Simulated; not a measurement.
# Sr2Cr8Al2, a composed functional: a self-consistent calculation at fixed positions

Program: an electronic-structure code (development build), plane waves with its own PAW datasets. The cell is a known structure type with other elements put in, then strained and with its atoms displaced. It was generated, and needn't be a real material.

## Input

Lengths are in Å, energies in eV and positions fractional. Keys for the starting density, mixing and convergence are left out.

```yaml
crystal:
  lattice:
    - [0.020713, 5.813938, -0.063577]
    - [5.88156, 0.020713, -0.007564]
    - [2.959936, 2.991283, -6.864583]
  atoms:
    - { symbol: Sr, position: [0.3785, 0.131912, 0.750307] }
    - { symbol: Sr, position: [0.642132, 0.881378, 0.254234] }
    - { symbol: Cr, position: [0.894769, 0.793784, 0.925843] }
    - { symbol: Cr, position: [0.29258, 0.182385, 0.422407] }
    - { symbol: Cr, position: [0.694783, 0.274964, 0.915919] }
    - { symbol: Cr, position: [0.780387, 0.383331, 0.416434] }
    - { symbol: Cr, position: [0.115184, 0.195727, 0.083173] }
    - { symbol: Cr, position: [0.714663, 0.823411, 0.579271] }
    - { symbol: Cr, position: [0.295933, 0.729305, 0.075393] }
    - { symbol: Cr, position: [0.227818, 0.609241, 0.574416] }
    - { symbol: Al, position: [0.882837, 0.633766, 0.746246] }
    - { symbol: Al, position: [0.132963, 0.381194, 0.246112] }
kpoints:
  mp_grid: { grid: [4, 4, 3], shift: [0.0, 0.0, 0.0] }
magnetization:
  spin_polarized: false
scf:
  occupations: { method: tetrahedron }
  lower_state_search: "off"
hamiltonian:
  pseudopotentials: { kind: paw }
  xc: { exchange: { rpbe: 0.2, rpw86: 0.8 }, correlation: lyp }
basis:
  ecutwfc: 420
```

## Result

- Free energy: -35394.3035 eV per cell, -2949.5253 eV per atom (its zero depends on the PAW datasets)
- Valence electrons: 138
- k-points at the start of the run: 26
- Spin: not polarised

Electrons near each atom are the smooth valence density's integral over a sphere (radii in Å: Sr 1.40, Cr 1.40, Al 1.40). The spheres may overlap, only waves up to 11 Å⁻¹ are summed, and the values aren't ionic charges.

| Atom | Electrons |
|---|---|
| Sr 1 | 8.44 |
| Sr 2 | 8.42 |
| Cr 3 | 13.27 |
| Cr 4 | 13.26 |
| Cr 5 | 13.22 |
| Cr 6 | 13.31 |
| Cr 7 | 13.30 |
| Cr 8 | 13.30 |
| Cr 9 | 13.30 |
| Cr 10 | 13.29 |
| Al 11 | 4.15 |
| Al 12 | 4.26 |

Long-wave Fourier components of the smooth valence density, as its integral over the cell times exp(-iG·r), in electrons:

| h k l | d, Å | Re | Im |
|---|---|---|---|
| 0 0 1 | 6.828 | -0.29 | -0.55 |
| 0 1 1 | 5.407 | 0.80 | 0.49 |
| 0 1 0 | 5.397 | 3.76 | -0.64 |
| 1 0 1 | 5.391 | 1.71 | -2.19 |
| 1 0 0 | 5.307 | 1.88 | -0.26 |
| 1 1 1 | 4.149 | -1.19 | -0.18 |
| 1 -1 0 | 4.120 | -0.50 | -1.32 |
| 1 0 2 | 3.622 | -18.1 | -3.17 |
| 0 1 2 | 3.604 | 19.6 | 1.17 |
| 0 1 -1 | 3.595 | 17.5 | 1.43 |
| 1 1 2 | 3.573 | 13.8 | 1.66 |
| 1 -1 1 | 3.549 | 9.28 | -3.09 |
| 1 0 -1 | 3.547 | 18.9 | 0.68 |
| 1 1 0 | 3.519 | -9.93 | 2.50 |

This state isn't known to be the ground state.
